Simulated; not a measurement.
# BiAgCs2Br6, r2SCANh: a self-consistent calculation at fixed positions

Program: an electronic-structure code (development build), plane waves with its own PAW datasets. The cell is strained, with displaced atoms. It was generated, and needn't be a real material.

## Input

Lengths are in Å, energies in eV and positions fractional. Keys for the starting density, mixing and convergence are left out.

```yaml
crystal:
  lattice:
    - [-0.102135, 5.746663, 5.345862]
    - [5.227909, 0.053266, 5.19046]
    - [5.40289, 5.766242, -0.121714]
  atoms:
    - { symbol: Bi, position: [0.019018, 0.991081, 0.981914] }
    - { symbol: Ag, position: [0.499293, 0.499892, 0.502874] }
    - { symbol: Cs, position: [0.263671, 0.290726, 0.229245] }
    - { symbol: Cs, position: [0.757362, 0.752149, 0.740543] }
    - { symbol: Br, position: [0.268189, 0.742976, 0.271839] }
    - { symbol: Br, position: [0.26902, 0.767232, 0.725918] }
    - { symbol: Br, position: [0.770415, 0.24859, 0.739356] }
    - { symbol: Br, position: [0.768269, 0.227156, 0.217824] }
    - { symbol: Br, position: [0.27538, 0.271647, 0.720261] }
    - { symbol: Br, position: [0.780876, 0.727766, 0.25281] }
kpoints:
  mp_grid: { grid: [2, 2, 2], shift: [0, 0, 0] }
magnetization:
  spin_polarized: false
scf:
  occupations: { method: fermi_dirac, width: 0.0951 }
hamiltonian:
  pseudopotentials: { kind: paw }
  xc: r2scanh
basis:
  ecutwfc: 500
```

## Result

The hybrid ran on the mesh above. Its free energy and density were then corrected to a 3×3×3 mesh, by adding the change that an r2SCAN run showed between the two meshes.

- Free energy: -48153.3622 eV per cell, -4815.3362 eV per atom (its zero depends on the PAW datasets)
- Valence electrons: 94
- k-points at the start of the run: 8
- Spin: not polarised

Electrons near each atom are the smooth valence density's integral over a sphere (radii in Å: Bi 1.40, Ag 1.40, Cs 1.40, Br 1.40). The spheres may overlap, only waves up to 11 Å⁻¹ are summed, and the values aren't ionic charges.

| Atom | Electrons |
|---|---|
| Bi 1 | 12.75 |
| Ag 2 | 18.10 |
| Cs 3 | 6.68 |
| Cs 4 | 6.67 |
| Br 5 | 6.13 |
| Br 6 | 6.23 |
| Br 7 | 6.12 |
| Br 8 | 6.21 |
| Br 9 | 6.23 |
| Br 10 | 6.17 |

Long-wave Fourier components of the smooth valence density, as its integral over the cell times exp(-iG·r), in electrons:

| h k l | d, Å | Re | Im |
|---|---|---|---|
| 0 0 1 | 6.439 | -6.31 | 1.73 |
| 1 0 0 | 6.410 | -4.72 | -1.66 |
| 1 1 1 | 6.236 | -2.59 | 0.88 |
| 0 1 0 | 6.158 | -6.59 | 0.91 |
| 1 0 1 | 5.729 | 27.2 | 0.72 |
| 0 1 1 | 5.361 | 26.9 | 0.94 |
| 1 1 0 | 5.324 | 27.1 | 1.52 |
| 1 1 2 | 3.941 | 25.6 | 0.28 |
| 2 1 1 | 3.913 | 25.3 | 1.67 |
| 1 -1 0 | 3.889 | 24.7 | -0.15 |
| 0 1 -1 | 3.887 | 24.8 | -3.47 |
| 1 0 -1 | 3.879 | 25.1 | 0.54 |
| 1 2 1 | 3.683 | 24.1 | -1.96 |
| 1 0 2 | 3.433 | -5.12 | 1.21 |

This state isn't known to be the ground state.
